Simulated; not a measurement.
# I2Rb2F8, PBE with spin-orbit coupling: a self-consistent calculation at fixed positions

Program: an electronic-structure code (development build), plane waves with its own PAW datasets. The cell is a known structure type with other elements put in, at an estimated volume. It was generated, and needn't be a real material.

## Input

Lengths are in Å, energies in eV and positions fractional. Keys for the starting density, mixing and convergence are left out.

```yaml
crystal:
  lattice:
    - [0.0, 6.510087, 0.0]
    - [6.510087, 0.0, 0.0]
    - [3.255044, 3.255044, -5.924974]
  atoms:
    - { symbol: I, position: [0.5, 0.0, 0.0] }
    - { symbol: I, position: [0.0, 0.5, 0.0] }
    - { symbol: Rb, position: [0.25, 0.25, 0.5] }
    - { symbol: Rb, position: [0.75, 0.75, 0.5] }
    - { symbol: F, position: [0.7667, 0.2667, 0.7668] }
    - { symbol: F, position: [0.2667, 0.4665, 0.7668] }
    - { symbol: F, position: [0.4665, 0.9665, 0.7668] }
    - { symbol: F, position: [0.9665, 0.7667, 0.7668] }
    - { symbol: F, position: [0.7333, 0.5335, 0.2332] }
    - { symbol: F, position: [0.2333, 0.7333, 0.2332] }
    - { symbol: F, position: [0.0335, 0.2333, 0.2332] }
    - { symbol: F, position: [0.5335, 0.0335, 0.2332] }
kpoints:
  mp_grid: { grid: [3, 3, 3], shift: [0.0, 0.0, 0.5] }
magnetization:
  noncollinear: true
  spin_orbit: true
scf:
  occupations: { method: fermi_dirac }
hamiltonian:
  pseudopotentials: { kind: paw_fr }
  xc: pbe
basis:
  ecutwfc: 420
```

## Result

- Free energy: -28034.9515 eV per cell, -2336.2460 eV per atom (its zero depends on the PAW datasets)
- Energy extrapolated to zero smearing: -28034.9515 eV per cell
- Valence electrons: 108
- k-points at the start of the run: 6
- Spin: spinor wavefunctions, with every site's spin moment under 0.01 μB

Electrons near each atom are the smooth valence density's integral over a sphere (radii in Å: I 1.40, Rb 1.40, F 0.96). The spheres may overlap, only waves up to 11 Å⁻¹ are summed, and the values aren't ionic charges.

| Atom | Electrons |
|---|---|
| I 1 | 15.55 |
| I 2 | 15.55 |
| Rb 3 | 7.44 |
| Rb 4 | 7.44 |
| F 5 | 6.73 |
| F 6 | 6.73 |
| F 7 | 6.73 |
| F 8 | 6.73 |
| F 9 | 6.73 |
| F 10 | 6.73 |
| F 11 | 6.73 |
| F 12 | 6.73 |

Long-wave Fourier components of the smooth valence density, as the integral over the cell of the density times exp(-iG·r), in electrons:

| h k l | d, Å | Re | Im |
|---|---|---|---|
| 0 0 1 | 5.925 | 20.1 | 0.00 |
| 1 -1 0 | 4.603 | -31.1 | 0.00 |
| 1 1 1 | 4.603 | -31.1 | 0.00 |
| 1 1 2 | 3.635 | -34.9 | 0.00 |
| 1 -1 1 | 3.635 | -34.9 | 0.00 |
| 1 -1 -1 | 3.635 | -34.9 | 0.00 |
| 1 1 0 | 3.635 | -34.9 | 0.00 |
| 0 2 1 | 3.255 | 16.0 | 0.00 |
| 2 0 1 | 3.255 | 16.0 | 0.00 |
| 0 0 2 | 2.962 | -14.4 | 0.00 |
| 0 2 2 | 2.853 | 9.60 | 0.00 |
| 2 0 2 | 2.853 | 9.60 | 0.00 |
| 0 2 0 | 2.853 | 9.60 | 0.00 |
| 2 0 0 | 2.853 | 9.60 | 0.00 |

This state isn't known to be the ground state.
